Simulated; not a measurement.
# HoMn6Ge6, LDA: a self-consistent calculation at fixed positions

Program: an electronic-structure code (development build), plane waves with its own PAW datasets. The cell is a known structure type with other elements put in, then strained and with its atoms displaced. It was generated, and needn't be a real material.

## Input

Lengths are in Å, energies in eV and positions fractional. Keys for the starting density, mixing and convergence are left out.

```yaml
crystal:
  lattice:
    - [5.250832, -0.001232, -0.020048]
    - [-2.626482, 4.528564, 0.181768]
    - [-0.031316, 0.309769, 8.258739]
  atoms:
    - { symbol: Ho, position: [0.00535, 0.981622, 0.989918] }
    - { symbol: Mn, position: [0.502963, 0.997879, 0.257032] }
    - { symbol: Mn, position: [0.483109, 0.540926, 0.249573] }
    - { symbol: Mn, position: [0.013667, 0.515236, 0.276037] }
    - { symbol: Mn, position: [0.982664, 0.51129, 0.743474] }
    - { symbol: Mn, position: [0.497294, 0.509702, 0.749304] }
    - { symbol: Mn, position: [0.512726, 0.009377, 0.755786] }
    - { symbol: Ge, position: [0.33115, 0.682498, 0.479981] }
    - { symbol: Ge, position: [0.68437, 0.370776, 0.508987] }
    - { symbol: Ge, position: [0.356256, 0.683803, 0.996656] }
    - { symbol: Ge, position: [0.637084, 0.305318, 0.00416] }
    - { symbol: Ge, position: [0.025068, 0.018433, 0.345331] }
    - { symbol: Ge, position: [0.002813, 0.019227, 0.643839] }
kpoints:
  mp_grid: { grid: [4, 4, 3], shift: [0.5, 0.5, 0.0] }
magnetization:
  spin_polarized: false
scf:
  occupations: { method: fermi_dirac }
  lower_state_search: "off"
hamiltonian:
  pseudopotentials: { kind: paw }
  xc: lda
basis:
  ecutwfc: 420
```

## Result

- Free energy: -59440.3553 eV per cell, -4572.3350 eV per atom (its zero depends on the PAW datasets)
- Energy extrapolated to zero smearing: -59439.7247 eV per cell
- Valence electrons: 195
- k-points at the start of the run: 24
- Spin: not polarised

Electrons near each atom are the smooth valence density's integral over a sphere (radii in Å: Ho 1.40, Mn 1.40, Ge 1.40). The spheres may overlap, only waves up to 11 Å⁻¹ are summed, and the values aren't ionic charges.

| Atom | Electrons |
|---|---|
| Ho 1 | 19.06 |
| Mn 2 | 14.88 |
| Mn 3 | 14.86 |
| Mn 4 | 14.85 |
| Mn 5 | 14.67 |
| Mn 6 | 14.70 |
| Mn 7 | 14.74 |
| Ge 8 | 13.35 |
| Ge 9 | 13.18 |
| Ge 10 | 13.25 |
| Ge 11 | 13.16 |
| Ge 12 | 13.04 |
| Ge 13 | 13.02 |

Long-wave Fourier components of the smooth valence density, as the integral over the cell of the density times exp(-iG·r), in electrons:

| h k l | d, Å | Re | Im |
|---|---|---|---|
| 0 0 1 | 8.241 | 1.03 | -0.09 |
| 1 -1 0 | 4.540 | -8.62 | 0.76 |
| 1 0 0 | 4.540 | -10.4 | -2.45 |
| 0 1 0 | 4.518 | -6.28 | 6.61 |
| 0 0 2 | 4.120 | -18.6 | 7.80 |
| 0 1 1 | 4.094 | 13.9 | 1.04 |
| 1 -1 -1 | 4.053 | -0.22 | -3.22 |
| 1 0 1 | 4.030 | -10.6 | 1.12 |
| 1 0 -1 | 3.925 | 3.02 | -1.37 |
| 1 -1 1 | 3.904 | 11.0 | 0.71 |
| 0 1 -1 | 3.842 | 4.36 | 0.71 |
| 0 1 2 | 3.166 | 5.85 | -0.55 |
| 1 -1 -2 | 3.121 | 12.4 | -2.51 |
| 1 0 2 | 3.100 | 14.2 | 2.07 |

This state isn't known to be the ground state. Spin polarisation was switched off, and a magnetic state may lie much lower.
